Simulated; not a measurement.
# P4Ni4Si4, r2SCAN: a self-consistent calculation at fixed positions

Program: an electronic-structure code (development build), plane waves with its own PAW datasets. The cell is a known structure type with other elements put in, then strained and with its atoms displaced. It was generated, and needn't be a real material.

## Input

Lengths are in Å, energies in eV and positions fractional. Keys for the starting density, mixing and convergence are left out.

```yaml
crystal:
  lattice:
    - [6.583054, 0.056838, 0.023743]
    - [0.035746, 4.183231, 0.007978]
    - [0.025461, 0.013603, 6.960262]
  atoms:
    - { symbol: P, position: [0.031474, 0.225366, 0.693391] }
    - { symbol: P, position: [0.511344, 0.709662, 0.183522] }
    - { symbol: P, position: [0.533878, 0.22313, 0.809399] }
    - { symbol: P, position: [0.021378, 0.699769, 0.294921] }
    - { symbol: Ni, position: [0.329864, 0.252058, 0.47444] }
    - { symbol: Ni, position: [0.162895, 0.704792, 0.971797] }
    - { symbol: Ni, position: [0.894889, 0.266074, 0.05412] }
    - { symbol: Ni, position: [0.642684, 0.701269, 0.561386] }
    - { symbol: Si, position: [0.202968, 0.258951, 0.099988] }
    - { symbol: Si, position: [0.304542, 0.707776, 0.643881] }
    - { symbol: Si, position: [0.686876, 0.301352, 0.388052] }
    - { symbol: Si, position: [0.798844, 0.776357, 0.88497] }
kpoints:
  mp_grid: { grid: [3, 4, 3], shift: [0.5, 0.5, 0.5] }
magnetization:
  spin_polarized: false
scf:
  occupations: { method: cold, width: 0.0844 }
  lower_state_search: "off"
hamiltonian:
  pseudopotentials: { kind: paw }
  xc: r2scan
basis:
  ecutwfc: 500
```

## Result

- Free energy: -28967.9105 eV per cell, -2413.9925 eV per atom (its zero depends on the PAW datasets)
- Energy extrapolated to zero smearing: -28967.9085 eV per cell
- Valence electrons: 108
- k-points at the start of the run: 18
- Spin: not polarised

Electrons near each atom are the smooth valence density's integral over a sphere (radii in Å: P 1.39, Ni 1.38, Si 1.40). The spheres may overlap, only waves up to 11 Å⁻¹ are summed, and the values aren't ionic charges.

| Atom | Electrons |
|---|---|
| P 1 | 4.15 |
| P 2 | 4.15 |
| P 3 | 4.17 |
| P 4 | 4.19 |
| Ni 5 | 17.67 |
| Ni 6 | 17.97 |
| Ni 7 | 17.85 |
| Ni 8 | 17.81 |
| Si 9 | 3.78 |
| Si 10 | 3.37 |
| Si 11 | 3.40 |
| Si 12 | 3.22 |

Long-wave Fourier components of the smooth valence density, as its integral over the cell times exp(-iG·r), in electrons:

| h k l | d, Å | Re | Im |
|---|---|---|---|
| 0 0 1 | 6.960 | 1.37 | 1.63 |
| 1 0 0 | 6.582 | 3.05 | -5.93 |
| 1 0 1 | 4.800 | 33.5 | -7.05 |
| 1 0 -1 | 4.765 | 35.8 | 3.66 |
| 0 1 0 | 4.183 | -12.5 | -1.43 |
| 0 1 1 | 3.591 | -10.8 | 2.27 |
| 0 1 -1 | 3.579 | 10.1 | 1.67 |
| 1 1 0 | 3.558 | -3.03 | -6.23 |
| 1 -1 0 | 3.503 | 2.57 | 5.54 |
| 0 0 2 | 3.480 | 42.9 | -10.0 |
| 2 0 0 | 3.291 | -9.97 | -3.30 |
| 1 1 1 | 3.177 | 31.7 | 1.65 |
| 1 1 -1 | 3.159 | 32.9 | 4.87 |
| 1 -1 1 | 3.130 | -43.1 | 12.0 |

This state isn't known to be the ground state.
